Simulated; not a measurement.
# Mg2Br4, a composed functional: a self-consistent calculation at fixed positions

Program: an electronic-structure code (development build), plane waves with its own PAW datasets. The cell is a slab in vacuum. It was generated, and needn't be a real material.

## Input

Lengths are in Å, energies in eV and positions fractional. Keys for the starting density, mixing and convergence are left out.

```yaml
crystal:
  lattice:
    - [3.866938, 0.0, 0.0]
    - [-0.042581, 6.388129, 0.0]
    - [0.0, 0.0, 15.217682]
  atoms:
    - { symbol: Mg, position: [0.724673, 0.013435, 0.11623] }
    - { symbol: Mg, position: [0.20141, 0.97625, 0.312615] }
    - { symbol: Br, position: [0.153815, 0.683281, 0.176977] }
    - { symbol: Br, position: [0.614487, 0.689554, 0.383214] }
    - { symbol: Br, position: [0.26794, 0.172988, 0.034523] }
    - { symbol: Br, position: [0.702033, 0.205599, 0.251878] }
kpoints:
  mp_grid: { grid: [5, 3, 1], shift: [0.5, 0.5, 0.0] }
magnetization:
  spin_polarized: false
scf:
  occupations: { method: fermi_dirac }
  lower_state_search: "off"
hamiltonian:
  pseudopotentials: { kind: paw }
  xc: { exchange: slater, correlation: lda }
basis:
  ecutwfc: 420
```

## Result

- Free energy: -14585.6024 eV per cell, -2430.9337 eV per atom (its zero depends on the PAW datasets)
- Energy extrapolated to zero smearing: -14585.6024 eV per cell
- Valence electrons: 48
- k-points at the start of the run: 8
- Spin: not polarised

Electrons near each atom are the smooth valence density's integral over a sphere (radii in Å: Mg 1.40, Br 1.40). The spheres may overlap, only waves up to 11 Å⁻¹ are summed, and the values aren't ionic charges.

| Atom | Electrons |
|---|---|
| Mg 1 | 9.03 |
| Mg 2 | 8.80 |
| Br 3 | 6.03 |
| Br 4 | 6.03 |
| Br 5 | 6.12 |
| Br 6 | 6.16 |

Long-wave Fourier components of the smooth valence density, as its integral over the cell times exp(-iG·r), in electrons:

| h k l | d, Å | Re | Im |
|---|---|---|---|
| 0 0 1 | 15.218 | 8.02 | -34.3 |
| 0 0 2 | 7.609 | -9.08 | -3.87 |
| 0 1 0 | 6.388 | 17.2 | 0.85 |
| 0 1 1 | 5.890 | 8.85 | -19.9 |
| 0 1 -1 | 5.890 | 3.74 | 4.72 |
| 0 0 3 | 5.073 | 5.05 | -4.77 |
| 0 1 2 | 4.893 | -7.65 | -6.26 |
| 0 1 -2 | 4.893 | 1.37 | 1.13 |
| 0 1 3 | 3.973 | 8.13 | -5.51 |
| 0 1 -3 | 3.973 | 1.70 | -0.71 |
| 1 0 0 | 3.867 | -1.44 | -0.60 |
| 0 0 4 | 3.804 | -5.90 | -8.01 |
| 1 0 1 | 3.748 | 1.17 | 0.94 |
| 1 0 -1 | 3.748 | 0.98 | 0.95 |

This state isn't known to be the ground state.
